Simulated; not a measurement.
# CdCrF6, r2SCAN: a self-consistent calculation at fixed positions

Program: an electronic-structure code (development build), plane waves with its own PAW datasets. The cell matches entry 1525283 of the Crystallography Open Database, at 0.967 times its volume per atom.

## Input

Lengths are in Å, energies in eV and positions fractional. Keys for the starting density, mixing and convergence are left out.

```yaml
crystal:
  lattice:
    - [2.54116674, 1.46714311, 4.63903337]
    - [-2.54116674, 1.46714311, 4.63903337]
    - [0.0, -2.93428622, 4.63903337]
  atoms:
    - { symbol: Cd, position: [0.5, 0.5, 0.5] }
    - { symbol: Cr, position: [0.0, 0.0, 0.0] }
    - { symbol: F, position: [0.22, 0.63, 0.925] }
    - { symbol: F, position: [0.925, 0.22, 0.63] }
    - { symbol: F, position: [0.63, 0.925, 0.22] }
    - { symbol: F, position: [0.78, 0.37, 0.075] }
    - { symbol: F, position: [0.075, 0.78, 0.37] }
    - { symbol: F, position: [0.37, 0.075, 0.78] }
kpoints:
  mp_grid: { grid: [4, 4, 4], shift: [0.5, 0.5, 0.5] }
magnetization:
  spin_polarized: true
scf:
  occupations: { method: methfessel_paxton, width: 0.1951 }
hamiltonian:
  pseudopotentials: { kind: paw }
  xc: r2scan
basis:
  ecutwfc: 500
```

## Result

- Free energy: -16513.2659 eV per cell, -2064.1582 eV per atom (its zero depends on the PAW datasets)
- Energy extrapolated to zero smearing: -16513.2669 eV per cell
- Valence electrons: 76
- k-points at the start of the run: 12
- Spin: collinear
- Total spin moment of the cell: about 2.0 μB

Electrons near each atom are the smooth valence density's integral over a sphere (radii in Å: Cd 1.40, Cr 1.40, F 0.96). The spheres may overlap, only waves up to 11 Å⁻¹ are summed, and the values aren't ionic charges. The spin moments are the program's own, from other spheres that don't overlap.

| Atom | Electrons | Spin moment, μB |
|---|---|---|
| Cd 1 | 18.61 | 0.00 |
| Cr 2 | 15.15 | 1.62 |
| F 3 | 6.75 | 0.01 |
| F 4 | 6.75 | 0.01 |
| F 5 | 6.75 | 0.01 |
| F 6 | 6.75 | 0.01 |
| F 7 | 6.75 | 0.01 |
| F 8 | 6.75 | 0.01 |

Long-wave Fourier components of the smooth valence density, as its integral over the cell times exp(-iG·r), in electrons:

| h k l | d, Å | Re | Im |
|---|---|---|---|
| 1 1 1 | 4.639 | 0.77 | 0.00 |
| 0 0 1 | 4.197 | -0.20 | 0.00 |
| 0 1 0 | 4.197 | -0.20 | 0.00 |
| 1 0 0 | 4.197 | -0.20 | 0.00 |
| 1 1 0 | 3.720 | 28.3 | 0.00 |
| 0 1 1 | 3.720 | 28.3 | 0.00 |
| 1 0 1 | 3.720 | 28.3 | 0.00 |
| 1 1 2 | 2.729 | 19.7 | 0.00 |
| 1 2 1 | 2.729 | 19.7 | 0.00 |
| 2 1 1 | 2.729 | 19.7 | 0.00 |
| 0 1 -1 | 2.541 | 6.18 | 0.00 |
| 1 0 -1 | 2.541 | 6.18 | 0.00 |
| 1 -1 0 | 2.541 | 6.18 | 0.00 |
| 1 2 2 | 2.353 | -6.46 | 0.00 |

This state isn't known to be the ground state.
